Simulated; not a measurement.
# Y4Cl4PtMo3O16, r2SCAN: a self-consistent calculation at fixed positions

Program: an electronic-structure code (development build), plane waves with its own PAW datasets. The cell is a crystal's, with a point defect. It was generated, and needn't be a real material.

## Input

Lengths are in Å, energies in eV and positions fractional. Keys for the starting density, mixing and convergence are left out.

```yaml
crystal:
  lattice:
    - [3.14641, 3.606009, 6.575513]
    - [5.21908, -3.664362, 0.019357]
    - [1.917766, 7.168045, -6.49067]
  atoms:
    - { symbol: "Y", position: [0.155553, 0.287333, 0.0526] }
    - { symbol: "Y", position: [0.684551, 0.776899, 0.551338] }
    - { symbol: "Y", position: [0.319301, 0.231712, 0.446555] }
    - { symbol: "Y", position: [0.825716, 0.717519, 0.941412] }
    - { symbol: Cl, position: [0.388251, 0.634423, 0.624611] }
    - { symbol: Cl, position: [0.880062, 0.12526, 0.133965] }
    - { symbol: Cl, position: [0.122529, 0.874804, 0.880298] }
    - { symbol: Cl, position: [0.617269, 0.340217, 0.377514] }
    - { symbol: Pt, position: [0.05591, 0.660379, 0.307971] }
    - { symbol: Mo, position: [0.551081, 0.173498, 0.809681] }
    - { symbol: Mo, position: [0.462028, 0.803208, 0.186299] }
    - { symbol: Mo, position: [0.950148, 0.325181, 0.693533] }
    - { symbol: O, position: [0.369919, 0.186194, 0.904601] }
    - { symbol: O, position: [0.878465, 0.715168, 0.410214] }
    - { symbol: O, position: [0.125171, 0.290731, 0.583078] }
    - { symbol: O, position: [0.624655, 0.785011, 0.081361] }
    - { symbol: O, position: [0.332655, 0.586498, 0.121496] }
    - { symbol: O, position: [0.819736, 0.084275, 0.615094] }
    - { symbol: O, position: [0.168614, 0.920133, 0.378654] }
    - { symbol: O, position: [0.670002, 0.438208, 0.881425] }
    - { symbol: O, position: [0.324413, 0.071582, 0.167933] }
    - { symbol: O, position: [0.836897, 0.558185, 0.668835] }
    - { symbol: O, position: [0.471685, 0.11611, 0.628244] }
    - { symbol: O, position: [0.9743, 0.619203, 0.135014] }
    - { symbol: O, position: [0.18284, 0.431159, 0.324028] }
    - { symbol: O, position: [0.674298, 0.931605, 0.826532] }
    - { symbol: O, position: [0.024383, 0.376156, 0.872821] }
    - { symbol: O, position: [0.530587, 0.882333, 0.365778] }
kpoints:
  mp_grid: { grid: [3, 3, 2], shift: [0.0, 0.0, 0.5] }
magnetization:
  spin_polarized: false
scf:
  occupations: { method: methfessel_paxton, width: 0.0877 }
  lower_state_search: "off"
hamiltonian:
  pseudopotentials: { kind: paw }
  xc: r2scan
total_charge: -1
basis:
  ecutwfc: 500
```

## Result

- Free energy: -56323.9683 eV per cell, -2011.5703 eV per atom (its zero depends on the PAW datasets)
- Energy extrapolated to zero smearing: -56323.9642 eV per cell
- Valence electrons: 229
- k-points at the start of the run: 9
- Spin: not polarised

Electrons near each atom are the smooth valence density's integral over a sphere (radii in Å: Y 1.40, Cl 1.28, Pt 1.40, Mo 1.40, O 0.95). The spheres may overlap, only waves up to 11 Å⁻¹ are summed, and the values aren't ionic charges.

| Atom | Electrons |
|---|---|
| Y 1 | 8.85 |
| Y 2 | 8.86 |
| Y 3 | 8.92 |
| Y 4 | 8.91 |
| Cl 5 | 6.27 |
| Cl 6 | 6.26 |
| Cl 7 | 6.27 |
| Cl 8 | 6.26 |
| Pt 9 | 18.39 |
| Mo 10 | 13.72 |
| Mo 11 | 14.14 |
| Mo 12 | 14.04 |
| O 13 | 5.67 |
| O 14 | 5.71 |
| O 15 | 5.69 |
| O 16 | 5.78 |
| O 17 | 5.81 |
| O 18 | 5.71 |
| O 19 | 5.66 |
| O 20 | 5.70 |
| O 21 | 5.64 |
| O 22 | 5.83 |
| O 23 | 5.79 |
| O 24 | 5.89 |
| O 25 | 5.85 |
| O 26 | 5.78 |
| O 27 | 5.88 |
| O 28 | 5.84 |

Long-wave Fourier components of the smooth valence density, as its integral over the cell times exp(-iG·r), in electrons:

| h k l | d, Å | Re | Im |
|---|---|---|---|
| 0 0 1 | 9.446 | -1.21 | -4.21 |
| 1 0 0 | 8.055 | 4.86 | -0.35 |
| 1 0 -1 | 6.537 | 32.4 | 4.53 |
| 0 1 0 | 6.154 | -3.68 | 3.29 |
| 0 1 -1 | 5.888 | -36.1 | -2.62 |
| 1 0 1 | 5.789 | -33.7 | -3.31 |
| 1 1 -1 | 5.012 | -5.41 | -5.08 |
| 1 1 0 | 4.964 | -51.1 | 2.74 |
| 1 -1 0 | 4.820 | -11.8 | 1.08 |
| 0 0 2 | 4.723 | -11.6 | 3.06 |
| 0 1 1 | 4.643 | 38.1 | 4.72 |
| 1 -1 1 | 4.531 | 2.14 | 3.07 |
| 0 1 -2 | 4.315 | 3.61 | -2.03 |
| 1 0 -2 | 4.311 | -3.60 | -1.40 |

This state isn't known to be the ground state.
